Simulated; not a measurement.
# SmPd2Ga2, a composed functional: a self-consistent calculation at fixed positions

Program: an electronic-structure code (development build), plane waves with its own PAW datasets. The cell is strained, with displaced atoms. It was generated, and needn't be a real material.

## Input

Lengths are in Å, energies in eV and positions fractional. Keys for the starting density, mixing and convergence are left out.

```yaml
crystal:
  lattice:
    - [0.046648, 4.236889, 0.156368]
    - [4.280996, 0.046648, 0.092264]
    - [2.049897, 1.948691, -5.209351]
  atoms:
    - { symbol: Sm, position: [0.013208, 0.994912, 0.000873] }
    - { symbol: Pd, position: [0.761881, 0.260281, 0.504279] }
    - { symbol: Pd, position: [0.281744, 0.746211, 0.501674] }
    - { symbol: Ga, position: [0.401282, 0.360224, 0.23909] }
    - { symbol: Ga, position: [0.626545, 0.630313, 0.740308] }
kpoints:
  mp_grid: { grid: [5, 5, 4], shift: [0.0, 0.0, 0.5] }
magnetization:
  spin_polarized: false
scf:
  occupations: { method: cold, width: 0.0289 }
  lower_state_search: "off"
hamiltonian:
  pseudopotentials: { kind: paw }
  xc: { exchange: { pbe: 0.65, slater: 0.35 }, correlation: lyp }
basis:
  ecutwfc: 420
```

## Result

- Free energy: -29444.8424 eV per cell, -5888.9685 eV per atom (its zero depends on the PAW datasets)
- Energy extrapolated to zero smearing: -29444.8435 eV per cell
- Valence electrons: 78
- k-points at the start of the run: 50
- Spin: not polarised

Electrons near each atom are the smooth valence density's integral over a sphere (radii in Å: Sm 1.40, Pd 1.40, Ga 1.40). The spheres may overlap, only waves up to 11 Å⁻¹ are summed, and the values aren't ionic charges.

| Atom | Electrons |
|---|---|
| Sm 1 | 13.62 |
| Pd 2 | 17.42 |
| Pd 3 | 17.46 |
| Ga 4 | 12.27 |
| Ga 5 | 12.46 |

Long-wave Fourier components of the smooth valence density, as its integral over the cell times exp(-iG·r), in electrons:

| h k l | d, Å | Re | Im |
|---|---|---|---|
| 0 0 1 | 5.319 | -18.3 | 0.52 |
| 1 0 0 | 4.030 | -6.64 | 0.71 |
| 0 1 0 | 4.027 | -4.10 | -0.04 |
| 0 1 1 | 3.913 | -3.29 | -1.24 |
| 1 0 1 | 3.835 | -1.34 | -0.86 |
| 1 1 1 | 3.037 | 3.87 | 3.79 |
| 1 -1 0 | 2.978 | 3.42 | -0.39 |
| 1 0 -1 | 2.819 | 20.9 | -2.53 |
| 0 1 -1 | 2.788 | 21.8 | -0.16 |
| 1 1 0 | 2.735 | 29.3 | -3.80 |
| 0 1 2 | 2.676 | 17.4 | 2.00 |
| 0 0 2 | 2.660 | 11.6 | -3.09 |
| 1 0 2 | 2.625 | 19.2 | 0.00 |
| 1 -1 -1 | 2.623 | 30.3 | -3.27 |

This state isn't known to be the ground state.
